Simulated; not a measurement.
# Hg4Cd3Br4S4, PBE: a self-consistent calculation at fixed positions

Program: an electronic-structure code (development build), plane waves with its own PAW datasets. The cell is a crystal's, with a point defect. It was generated, and needn't be a real material.

## Input

Lengths are in Å, energies in eV and positions fractional. Keys for the starting density, mixing and convergence are left out.

```yaml
crystal:
  lattice:
    - [8.885076, 0.026388, -0.025643]
    - [4.415625, -9.140227, 0.007006]
    - [0.01313, 0.009954, -4.618085]
  atoms:
    - { symbol: Hg, position: [0.731731, 0.004133, 0.527472] }
    - { symbol: Hg, position: [0.244633, 0.973242, 0.437717] }
    - { symbol: Hg, position: [0.82113, 0.319741, 0.545434] }
    - { symbol: Hg, position: [0.138969, 0.722143, 0.45616] }
    - { symbol: Cd, position: [0.562071, 0.314388, 0.037488] }
    - { symbol: Cd, position: [0.43314, 0.738695, 0.004101] }
    - { symbol: Cd, position: [0.839293, 0.720551, 0.92343] }
    - { symbol: Br, position: [0.743015, 0.505685, 0.986247] }
    - { symbol: Br, position: [0.26183, 0.506002, 0.063307] }
    - { symbol: Br, position: [0.49695, 0.005115, 0.068729] }
    - { symbol: Br, position: [0.969146, 0.000774, 0.025907] }
    - { symbol: S, position: [0.60639, 0.239481, 0.483055] }
    - { symbol: S, position: [0.412342, 0.732414, 0.445659] }
    - { symbol: S, position: [0.835775, 0.76982, 0.492233] }
    - { symbol: S, position: [0.144271, 0.250427, 0.530077] }
kpoints:
  mp_grid: { grid: [3, 2, 4], shift: [0.0, 0.5, 0.0] }
magnetization:
  spin_polarized: false
scf:
  occupations: { method: fermi_dirac }
  lower_state_search: "off"
hamiltonian:
  pseudopotentials: { kind: paw }
  xc: pbe
basis:
  ecutwfc: 420
```

## Result

- Free energy: -94754.9979 eV per cell, -6316.9999 eV per atom (its zero depends on the PAW datasets)
- Energy extrapolated to zero smearing: -94754.9279 eV per cell
- Valence electrons: 192
- k-points at the start of the run: 12
- Spin: not polarised

Electrons near each atom are the smooth valence density's integral over a sphere (radii in Å: Hg 1.40, Cd 1.40, Br 1.40, S 1.32). The spheres may overlap, only waves up to 11 Å⁻¹ are summed, and the values aren't ionic charges.

| Atom | Electrons |
|---|---|
| Hg 1 | 19.00 |
| Hg 2 | 18.68 |
| Hg 3 | 18.60 |
| Hg 4 | 18.65 |
| Cd 5 | 18.95 |
| Cd 6 | 19.10 |
| Cd 7 | 19.05 |
| Br 8 | 6.16 |
| Br 9 | 6.13 |
| Br 10 | 6.08 |
| Br 11 | 6.05 |
| S 12 | 5.83 |
| S 13 | 5.89 |
| S 14 | 5.96 |
| S 15 | 5.07 |

Long-wave Fourier components of the smooth valence density, as its integral over the cell times exp(-iG·r), in electrons:

| h k l | d, Å | Re | Im |
|---|---|---|---|
| 0 1 0 | 9.153 | 14.4 | 24.3 |
| 1 0 0 | 8.012 | -9.37 | 19.4 |
| 1 1 0 | 7.975 | 28.8 | 4.95 |
| 1 -1 0 | 5.044 | -25.2 | -18.0 |
| 1 2 0 | 5.016 | -7.90 | -15.5 |
| 0 0 1 | 4.618 | -12.4 | -5.41 |
| 0 2 0 | 4.577 | -34.9 | 13.5 |
| 2 1 0 | 4.442 | -38.1 | -8.00 |
| 0 1 -1 | 4.130 | -30.8 | 17.7 |
| 0 1 1 | 4.116 | -29.6 | 7.27 |
| 1 0 1 | 4.013 | -55.6 | 17.9 |
| 2 0 0 | 4.006 | -27.3 | 8.48 |
| 1 1 1 | 4.002 | -12.5 | -10.2 |
| 1 1 -1 | 3.991 | -12.1 | 12.4 |

This state isn't known to be the ground state.
